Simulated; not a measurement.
# N4Nb4Cr4, PBE: a self-consistent calculation at fixed positions

Program: an electronic-structure code (development build), plane waves with its own PAW datasets. The cell is disordered. It was generated, and needn't be a real material.

## Input

Lengths are in Å, energies in eV and positions fractional. Keys for the starting density, mixing and convergence are left out.

```yaml
crystal:
  lattice:
    - [6.00915, -0.341585, 0.039975]
    - [-0.29049, 4.882811, 0.707478]
    - [-0.550756, -0.229851, 4.70903]
  atoms:
    - { symbol: "N", position: [0.40797, 0.764986, 0.986647] }
    - { symbol: "N", position: [0.264393, 0.960499, 0.747847] }
    - { symbol: "N", position: [0.475859, 0.241293, 0.176171] }
    - { symbol: "N", position: [0.710536, 0.231025, 0.30011] }
    - { symbol: Nb, position: [0.868306, 0.500982, 0.986992] }
    - { symbol: Nb, position: [0.199344, 0.948733, 0.213843] }
    - { symbol: Nb, position: [0.025051, 0.287676, 0.496147] }
    - { symbol: Nb, position: [0.842192, 0.756548, 0.467914] }
    - { symbol: Cr, position: [0.256763, 0.402897, 0.922661] }
    - { symbol: Cr, position: [0.493955, 0.240683, 0.594278] }
    - { symbol: Cr, position: [0.752905, 0.986041, 0.892483] }
    - { symbol: Cr, position: [0.448805, 0.711298, 0.593221] }
kpoints:
  mp_grid: { grid: [3, 4, 4], shift: [0.5, 0.5, 0.0] }
magnetization:
  spin_polarized: false
scf:
  occupations: { method: fermi_dirac }
  lower_state_search: "off"
hamiltonian:
  pseudopotentials: { kind: paw }
  xc: pbe
basis:
  ecutwfc: 420
```

## Result

- Free energy: -33247.1471 eV per cell, -2770.5956 eV per atom (its zero depends on the PAW datasets)
- Energy extrapolated to zero smearing: -33246.9604 eV per cell
- Valence electrons: 128
- k-points at the start of the run: 24
- Spin: not polarised

Electrons near each atom are the smooth valence density's integral over a sphere (radii in Å: N 1.02, Nb 1.40, Cr 1.40). The spheres may overlap, only waves up to 11 Å⁻¹ are summed, and the values aren't ionic charges.

| Atom | Electrons |
|---|---|
| N 1 | 4.97 |
| N 2 | 4.95 |
| N 3 | 5.17 |
| N 4 | 5.18 |
| Nb 5 | 11.87 |
| Nb 6 | 11.98 |
| Nb 7 | 12.00 |
| Nb 8 | 11.85 |
| Cr 9 | 14.49 |
| Cr 10 | 14.35 |
| Cr 11 | 13.78 |
| Cr 12 | 14.30 |

Long-wave Fourier components of the smooth valence density, as the integral over the cell of the density times exp(-iG·r), in electrons:

| h k l | d, Å | Re | Im |
|---|---|---|---|
| 1 0 0 | 5.952 | -6.86 | -2.60 |
| 0 1 0 | 4.890 | 2.65 | -5.74 |
| 0 0 1 | 4.701 | -2.72 | 11.8 |
| 1 -1 0 | 3.988 | 0.49 | 3.66 |
| 1 0 -1 | 3.874 | 5.71 | 8.82 |
| 1 1 0 | 3.599 | -7.34 | 3.63 |
| 0 1 1 | 3.552 | -4.06 | -4.33 |
| 1 0 1 | 3.528 | 6.31 | -13.4 |
| 1 -1 -1 | 3.271 | 13.1 | 2.18 |
| 0 1 -1 | 3.246 | -0.50 | 2.64 |
| 2 0 0 | 2.976 | -5.67 | 17.5 |
| 1 1 1 | 2.869 | -10.8 | 2.40 |
| 1 -1 1 | 2.853 | -19.5 | 8.07 |
| 1 1 -1 | 2.847 | 3.17 | 12.4 |

This state isn't known to be the ground state. Spin polarisation was switched off, and a magnetic state may lie much lower.
